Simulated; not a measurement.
# V2As2Na2O10, a composed functional +U: a self-consistent calculation at fixed positions

Program: an electronic-structure code (development build), plane waves with its own PAW datasets. The cell is a known structure type with other elements put in, then strained and with its atoms displaced. It was generated, and needn't be a real material.

## Input

Lengths are in Å, energies in eV and positions fractional. Keys for the starting density, mixing and convergence are left out.

```yaml
crystal:
  lattice:
    - [6.511124, -0.040535, 0.045713]
    - [-0.052545, 8.491861, 0.060721]
    - [-2.983201, 0.065073, 6.236748]
  atoms:
    - { symbol: V, position: [0.750798, 0.271885, 0.040134] }
    - { symbol: V, position: [0.244755, 0.763311, 0.973151] }
    - { symbol: As, position: [0.235547, 0.423097, 0.242137] }
    - { symbol: As, position: [0.748033, 0.935473, 0.752021] }
    - { symbol: Na, position: [0.245633, 0.416553, 0.724927] }
    - { symbol: Na, position: [0.760713, 0.909607, 0.285443] }
    - { symbol: O, position: [0.752429, 0.17723, 0.745576] }
    - { symbol: O, position: [0.242506, 0.674136, 0.25478] }
    - { symbol: O, position: [0.853963, 0.040445, 0.127832] }
    - { symbol: O, position: [0.160273, 0.543449, 0.872891] }
    - { symbol: O, position: [0.060189, 0.332386, 0.096509] }
    - { symbol: O, position: [0.949895, 0.817367, 0.911212] }
    - { symbol: O, position: [0.649845, 0.465375, 0.857509] }
    - { symbol: O, position: [0.363061, 0.967533, 0.139143] }
    - { symbol: O, position: [0.432178, 0.18683, 0.906689] }
    - { symbol: O, position: [0.570973, 0.68779, 0.102971] }
kpoints:
  mp_grid: { grid: [3, 2, 3], shift: [0.0, 0.5, 0.5] }
magnetization:
  spin_polarized: false
scf:
  occupations: { method: fermi_dirac }
  lower_state_search: "off"
hamiltonian:
  pseudopotentials: { kind: paw }
  xc:
    exchange: { pbe: { weight: 1.0, kappa: 1.028, mu: 0.1197 } }
    correlation: pbe
  hubbard:
    projectors: all-electron-ortho-atomic
    sites: [{ species: V, l: d, u_eff: 5.83 }]
basis:
  ecutwfc: 420
```

## Result

- Free energy: -23882.4512 eV per cell, -1492.6532 eV per atom (its zero depends on the PAW datasets)
- Energy extrapolated to zero smearing: -23882.2778 eV per cell
- Valence electrons: 134
- k-points at the start of the run: 9
- Spin: not polarised

Electrons near each atom are the smooth valence density's integral over a sphere (radii in Å: V 1.40, As 1.40, Na 1.40, O 0.95). The spheres may overlap, only waves up to 11 Å⁻¹ are summed, and the values aren't ionic charges.

| Atom | Electrons |
|---|---|
| V 1 | 12.21 |
| V 2 | 12.46 |
| As 3 | 15.84 |
| As 4 | 14.53 |
| Na 5 | 9.00 |
| Na 6 | 8.83 |
| O 7 | 5.41 |
| O 8 | 5.42 |
| O 9 | 5.49 |
| O 10 | 5.55 |
| O 11 | 6.29 |
| O 12 | 5.81 |
| O 13 | 5.36 |
| O 14 | 5.34 |
| O 15 | 5.37 |
| O 16 | 5.37 |

Eigenvalues of the Hubbard occupation matrices (for one spin):

- V 1 3d: 0.16 0.24 0.29 0.41 0.46
- V 2 3d: 0.19 0.24 0.27 0.41 0.43

Long-wave Fourier components of the smooth valence density, as its integral over the cell times exp(-iG·r), in electrons:

| h k l | d, Å | Re | Im |
|---|---|---|---|
| 0 1 0 | 8.491 | -0.86 | -0.29 |
| 0 0 1 | 6.257 | 53.5 | -1.21 |
| 1 0 0 | 5.893 | 1.92 | -0.16 |
| 1 0 -1 | 5.654 | 17.5 | 0.27 |
| 0 1 1 | 5.073 | 1.86 | 3.62 |
| 0 1 -1 | 5.002 | -4.72 | -3.79 |
| 1 -1 0 | 4.853 | -9.47 | 37.8 |
| 1 1 0 | 4.830 | 6.93 | 38.5 |
| 1 -1 -1 | 4.746 | -29.4 | -4.64 |
| 1 1 -1 | 4.668 | 29.6 | -4.84 |
| 0 2 0 | 4.245 | 1.66 | 26.6 |
| 1 0 1 | 3.595 | -12.6 | -2.72 |
| 0 2 1 | 3.537 | -14.7 | 4.34 |
| 0 2 -1 | 3.489 | -18.1 | -0.11 |

This state isn't known to be the ground state.
